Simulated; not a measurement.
# Pd4Mn12N4, PBEsol: a self-consistent calculation at fixed positions

Program: an electronic-structure code (development build), plane waves with its own PAW datasets. The cell is a slab in vacuum. It was generated, and needn't be a real material.

## Input

Lengths are in Å, energies in eV and positions fractional. Keys for the starting density, mixing and convergence are left out.

```yaml
crystal:
  lattice:
    - [4.085968, 0.0, 0.0]
    - [0.180581, -4.202675, 0.0]
    - [0.0, 0.0, 31.5344767]
  atoms:
    - { symbol: Pd, position: [0.974354, 0.058939, 0.33667051] }
    - { symbol: Pd, position: [0.01284, 0.083439, 0.46340932] }
    - { symbol: Pd, position: [0.992543, 0.109652, 0.60418929] }
    - { symbol: Pd, position: [0.986013, 0.185836, 0.7225001] }
    - { symbol: Mn, position: [0.493125, 0.059376, 0.27538877] }
    - { symbol: Mn, position: [0.469519, 0.058339, 0.39831626] }
    - { symbol: Mn, position: [0.506497, 0.137692, 0.53045712] }
    - { symbol: Mn, position: [0.497569, 0.135426, 0.66241988] }
    - { symbol: Mn, position: [0.02482, 0.520061, 0.26954625] }
    - { symbol: Mn, position: [0.974007, 0.563371, 0.40274876] }
    - { symbol: Mn, position: [0.973877, 0.615191, 0.5373135] }
    - { symbol: Mn, position: [0.00607, 0.644035, 0.65748871] }
    - { symbol: Mn, position: [0.53266, 0.527438, 0.34221678] }
    - { symbol: Mn, position: [0.460984, 0.551242, 0.4703187] }
    - { symbol: Mn, position: [0.515936, 0.631248, 0.59481346] }
    - { symbol: Mn, position: [0.478783, 0.69683, 0.73045375] }
    - { symbol: "N", position: [0.481561, 0.525471, 0.27359301] }
    - { symbol: "N", position: [0.437041, 0.54311, 0.39955861] }
    - { symbol: "N", position: [0.496129, 0.606594, 0.52965611] }
    - { symbol: "N", position: [0.517544, 0.673521, 0.66496192] }
kpoints:
  mp_grid: { grid: [5, 4, 1], shift: [0.5, 0.0, 0.0] }
magnetization:
  spin_polarized: false
scf:
  occupations: { method: fermi_dirac }
  lower_state_search: "off"
hamiltonian:
  pseudopotentials: { kind: paw }
  xc: pbesol
efield:
  axis: 3
  dipole_correction: true
basis:
  ecutwfc: 420
```

## Result

- Free energy: -75550.1157 eV per cell, -3777.5058 eV per atom (its zero depends on the PAW datasets)
- Energy extrapolated to zero smearing: -75549.2757 eV per cell
- Valence electrons: 272
- k-points at the start of the run: 11
- Spin: not polarised

Electrons near each atom are the smooth valence density's integral over a sphere (radii in Å: Pd 1.40, Mn 1.40, N 1.02). The spheres may overlap, only waves up to 11 Å⁻¹ are summed, and the values aren't ionic charges.

| Atom | Electrons |
|---|---|
| Pd 1 | 17.14 |
| Pd 2 | 17.10 |
| Pd 3 | 17.16 |
| Pd 4 | 17.05 |
| Mn 5 | 14.33 |
| Mn 6 | 14.41 |
| Mn 7 | 14.41 |
| Mn 8 | 14.49 |
| Mn 9 | 14.42 |
| Mn 10 | 14.58 |
| Mn 11 | 14.46 |
| Mn 12 | 14.51 |
| Mn 13 | 14.71 |
| Mn 14 | 14.54 |
| Mn 15 | 14.38 |
| Mn 16 | 14.02 |
| N 17 | 4.80 |
| N 18 | 4.95 |
| N 19 | 4.95 |
| N 20 | 4.82 |

Long-wave Fourier components of the smooth valence density, as its integral over the cell times exp(-iG·r), in electrons:

| h k l | d, Å | Re | Im |
|---|---|---|---|
| 0 0 1 | 31.535 | -167 | -1.09 |
| 0 0 2 | 15.767 | -11.1 | -0.60 |
| 0 0 3 | 10.511 | 59.9 | 1.51 |
| 0 0 4 | 7.884 | 4.64 | 1.27 |
| 0 0 5 | 6.307 | -30.6 | -2.92 |
| 0 0 6 | 5.256 | -9.76 | -1.57 |
| 0 0 7 | 4.505 | 20.1 | 7.73 |
| 0 1 0 | 4.203 | -7.74 | -3.84 |
| 0 1 1 | 4.166 | -1.63 | 7.12 |
| 0 1 -1 | 4.166 | 12.1 | -5.02 |
| 1 0 0 | 4.082 | -7.08 | -0.39 |
| 0 1 2 | 4.061 | 3.55 | 1.27 |
| 0 1 -2 | 4.061 | -9.91 | 5.30 |
| 1 0 1 | 4.048 | 2.61 | 2.95 |

This state isn't known to be the ground state.
